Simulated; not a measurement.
# Ga6Hf4, r2SCAN: a self-consistent calculation at fixed positions

Program: an electronic-structure code (development build), plane waves with its own PAW datasets. The cell matches entry 1522706 of the Crystallography Open Database, at 0.978 times its volume per atom.

## Input

Lengths are in Å, energies in eV and positions fractional. Keys for the starting density, mixing and convergence are left out.

```yaml
crystal:
  lattice:
    - [-4.665646, 0.0, 2.715424]
    - [4.665646, 0.0, 2.715424]
    - [0.0, 6.763747, 2.715424]
  atoms:
    - { symbol: Ga, position: [0.62, 0.62, 0.0] }
    - { symbol: Ga, position: [0.37, 0.87, 0.5] }
    - { symbol: Hf, position: [0.767, 0.125, 0.108] }
    - { symbol: Hf, position: [0.233, 0.875, 0.892] }
    - { symbol: Hf, position: [0.875, 0.017, 0.608] }
    - { symbol: Hf, position: [0.625, 0.483, 0.392] }
    - { symbol: Ga, position: [0.195, 0.565, 0.24] }
    - { symbol: Ga, position: [0.805, 0.435, 0.76] }
    - { symbol: Ga, position: [0.315, 0.445, 0.74] }
    - { symbol: Ga, position: [0.185, 0.055, 0.26] }
kpoints:
  mp_grid: { grid: [4, 4, 3], shift: [0.0, 0.0, 0.0] }
magnetization:
  spin_polarized: false
scf:
  occupations: { method: fermi_dirac, width: 0.1011 }
  lower_state_search: "off"
hamiltonian:
  pseudopotentials: { kind: paw }
  xc: r2scan
basis:
  ecutwfc: 500
```

## Result

- Free energy: -85678.9319 eV per cell, -8567.8932 eV per atom (its zero depends on the PAW datasets)
- Energy extrapolated to zero smearing: -85678.8415 eV per cell
- Valence electrons: 182
- k-points at the start of the run: 17
- Spin: not polarised

Electrons near each atom are the smooth valence density's integral over a sphere (radii in Å: Ga 1.40, Hf 1.40). The spheres may overlap, only waves up to 11 Å⁻¹ are summed, and the values aren't ionic charges.

| Atom | Electrons |
|---|---|
| Ga 1 | 12.44 |
| Ga 2 | 12.44 |
| Hf 3 | 23.97 |
| Hf 4 | 23.97 |
| Hf 5 | 23.97 |
| Hf 6 | 23.97 |
| Ga 7 | 12.48 |
| Ga 8 | 12.48 |
| Ga 9 | 12.48 |
| Ga 10 | 12.48 |

Long-wave Fourier components of the smooth valence density, as its integral over the cell times exp(-iG·r), in electrons:

| h k l | d, Å | Re | Im |
|---|---|---|---|
| 0 1 0 | 4.434 | 9.72 | 3.42 |
| 1 0 0 | 4.434 | -3.42 | 9.72 |
| 0 1 1 | 4.434 | -3.42 | 9.72 |
| 1 0 1 | 4.434 | 9.72 | 3.42 |
| 1 -1 1 | 3.841 | -20.4 | 0.00 |
| 1 -1 -1 | 3.841 | -20.4 | 0.00 |
| 0 0 2 | 3.382 | -3.27 | 0.00 |
| 0 1 -1 | 3.252 | 14.2 | -1.88 |
| 1 0 -1 | 3.252 | -1.88 | -14.2 |
| 0 1 2 | 3.252 | -1.88 | -14.2 |
| 1 0 2 | 3.252 | 14.2 | -1.88 |
| 1 -1 2 | 2.738 | 52.6 | 0.00 |
| 1 -1 -2 | 2.738 | -52.6 | 0.00 |
| 1 -2 0 | 2.647 | -27.8 | 19.3 |

This state isn't known to be the ground state.
